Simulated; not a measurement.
# CdCo3NO2Bi2F2Ca2, a composed functional: a self-consistent calculation at fixed positions

Program: an electronic-structure code (development build), plane waves with its own PAW datasets. The cell is a stack of two films. It was generated, and needn't be a real material.

## Input

Lengths are in Å, energies in eV and positions fractional. Keys for the starting density, mixing and convergence are left out.

```yaml
crystal:
  lattice:
    - [3.71061, -0.026695, -0.007387]
    - [0.026695, -3.799584, 0.010161]
    - [-0.033942, -0.046688, 17.485257]
  atoms:
    - { symbol: Cd, position: [0.195738, 0.446778, 0.150284] }
    - { symbol: Co, position: [0.130638, 0.030058, 0.060125] }
    - { symbol: Co, position: [0.656609, 0.973346, 0.156316] }
    - { symbol: Co, position: [0.688013, 0.424402, 0.058182] }
    - { symbol: "N", position: [0.672015, 0.963124, 0.044995] }
    - { symbol: O, position: [0.220186, 0.634837, 0.411472] }
    - { symbol: O, position: [0.657426, 0.149919, 0.422541] }
    - { symbol: Bi, position: [0.641604, 0.613526, 0.360062] }
    - { symbol: Bi, position: [0.1762, 0.14843, 0.501406] }
    - { symbol: F, position: [0.176298, 0.656582, 0.803422] }
    - { symbol: F, position: [0.676813, 0.126233, 0.808935] }
    - { symbol: Ca, position: [0.650345, 0.62971, 0.871603] }
    - { symbol: Ca, position: [0.244872, 0.150876, 0.734609] }
kpoints:
  mp_grid: { grid: [5, 5, 1], shift: [0.5, 0.0, 0.0] }
magnetization:
  spin_polarized: false
scf:
  occupations: { method: fermi_dirac }
  lower_state_search: "off"
hamiltonian:
  pseudopotentials: { kind: paw }
  xc:
    exchange: { pbe: { weight: 1.0, kappa: 0.632, mu: 0.1431 } }
    correlation: lda
basis:
  ecutwfc: 420
```

## Result

- Free energy: -55100.0270 eV per cell, -4238.4636 eV per atom (its zero depends on the PAW datasets)
- Energy extrapolated to zero smearing: -55099.8506 eV per cell
- Valence electrons: 152
- k-points at the start of the run: 13
- Spin: not polarised

Electrons near each atom are the smooth valence density's integral over a sphere (radii in Å: Cd 1.40, Co 1.39, N 1.02, O 0.95, Bi 1.40, F 0.96, Ca 1.40). The spheres may overlap, only waves up to 11 Å⁻¹ are summed, and the values aren't ionic charges.

| Atom | Electrons |
|---|---|
| Cd 1 | 19.22 |
| Co 2 | 17.66 |
| Co 3 | 16.87 |
| Co 4 | 17.51 |
| N 5 | 5.10 |
| O 6 | 5.90 |
| O 7 | 5.76 |
| Bi 8 | 13.36 |
| Bi 9 | 12.69 |
| F 10 | 6.79 |
| F 11 | 6.80 |
| Ca 12 | 8.64 |
| Ca 13 | 8.62 |

Long-wave Fourier components of the smooth valence density, as its integral over the cell times exp(-iG·r), in electrons:

| h k l | d, Å | Re | Im |
|---|---|---|---|
| 0 0 1 | 17.485 | 33.3 | -30.9 |
| 0 0 2 | 8.742 | 13.3 | -18.6 |
| 0 0 3 | 5.828 | -32.3 | -65.1 |
| 0 0 4 | 4.371 | -22.1 | -18.2 |
| 0 1 0 | 3.799 | 2.42 | -12.3 |
| 0 1 1 | 3.717 | 0.91 | 4.63 |
| 1 0 0 | 3.710 | -7.30 | 0.24 |
| 0 1 -1 | 3.708 | -0.96 | -7.30 |
| 1 0 -1 | 3.632 | -8.11 | 8.41 |
| 1 0 1 | 3.627 | 6.78 | 16.3 |
| 0 0 5 | 3.497 | 2.56 | 1.22 |
| 0 1 2 | 3.491 | -13.8 | -23.7 |
| 0 1 -2 | 3.478 | 25.6 | 3.56 |
| 1 0 -2 | 3.420 | 18.5 | 12.2 |

This state isn't known to be the ground state.
